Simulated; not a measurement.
# Br2Ba2H2, PBE: a self-consistent calculation at fixed positions

Program: an electronic-structure code (development build), plane waves with its own PAW datasets. The cell is strained, with displaced atoms. It was generated, and needn't be a real material.

## Input

Lengths are in Å, energies in eV and positions fractional. Keys for the starting density, mixing and convergence are left out.

```yaml
crystal:
  lattice:
    - [4.568801, 0.036047, 0.056834]
    - [0.036047, 4.687672, -0.024434]
    - [0.092675, -0.039843, 7.355802]
  atoms:
    - { symbol: Br, position: [0.286851, 0.19128, 0.633026] }
    - { symbol: Br, position: [0.696221, 0.728745, 0.352027] }
    - { symbol: Ba, position: [0.241397, 0.272193, 0.195626] }
    - { symbol: Ba, position: [0.768076, 0.764667, 0.804088] }
    - { symbol: H, position: [0.778535, 0.220995, 0.012565] }
    - { symbol: H, position: [0.280748, 0.721473, 0.016723] }
kpoints:
  mp_grid: { grid: [4, 4, 3], shift: [0.5, 0.0, 0.0] }
magnetization:
  spin_polarized: false
scf:
  occupations: { method: fermi_dirac }
  lower_state_search: "off"
hamiltonian:
  pseudopotentials: { kind: paw }
  xc: pbe
basis:
  ecutwfc: 420
```

## Result

- Free energy: -17505.5190 eV per cell, -2917.5865 eV per atom (its zero depends on the PAW datasets)
- Energy extrapolated to zero smearing: -17505.5190 eV per cell
- Valence electrons: 36
- k-points at the start of the run: 24
- Spin: not polarised

Electrons near each atom are the smooth valence density's integral over a sphere (radii in Å: Br 1.40, Ba 1.40, H 0.66). The spheres may overlap, only waves up to 11 Å⁻¹ are summed, and the values aren't ionic charges.

| Atom | Electrons |
|---|---|
| Br 1 | 6.11 |
| Br 2 | 6.11 |
| Ba 3 | 7.35 |
| Ba 4 | 7.32 |
| H 5 | 0.64 |
| H 6 | 0.64 |

Long-wave Fourier components of the smooth valence density, as the integral over the cell of the density times exp(-iG·r), in electrons:

| h k l | d, Å | Re | Im |
|---|---|---|---|
| 0 0 1 | 7.354 | -0.33 | -0.59 |
| 0 1 0 | 4.687 | 0.85 | 0.32 |
| 1 0 0 | 4.567 | -1.77 | -0.18 |
| 0 1 -1 | 3.972 | 2.40 | -2.63 |
| 0 1 1 | 3.933 | -3.91 | 2.86 |
| 1 0 1 | 3.924 | -1.46 | 1.06 |
| 1 0 -1 | 3.837 | 4.88 | -0.34 |
| 0 0 2 | 3.677 | -6.93 | -0.49 |
| 1 1 0 | 3.297 | -12.6 | -0.88 |
| 1 -1 0 | 3.246 | 12.1 | 0.07 |
| 1 1 1 | 3.021 | 1.74 | 1.25 |
| 1 -1 1 | 2.998 | -0.18 | 1.23 |
| 1 1 -1 | 2.997 | 4.01 | 1.53 |
| 1 -1 -1 | 2.942 | -4.85 | 1.80 |

This state isn't known to be the ground state.
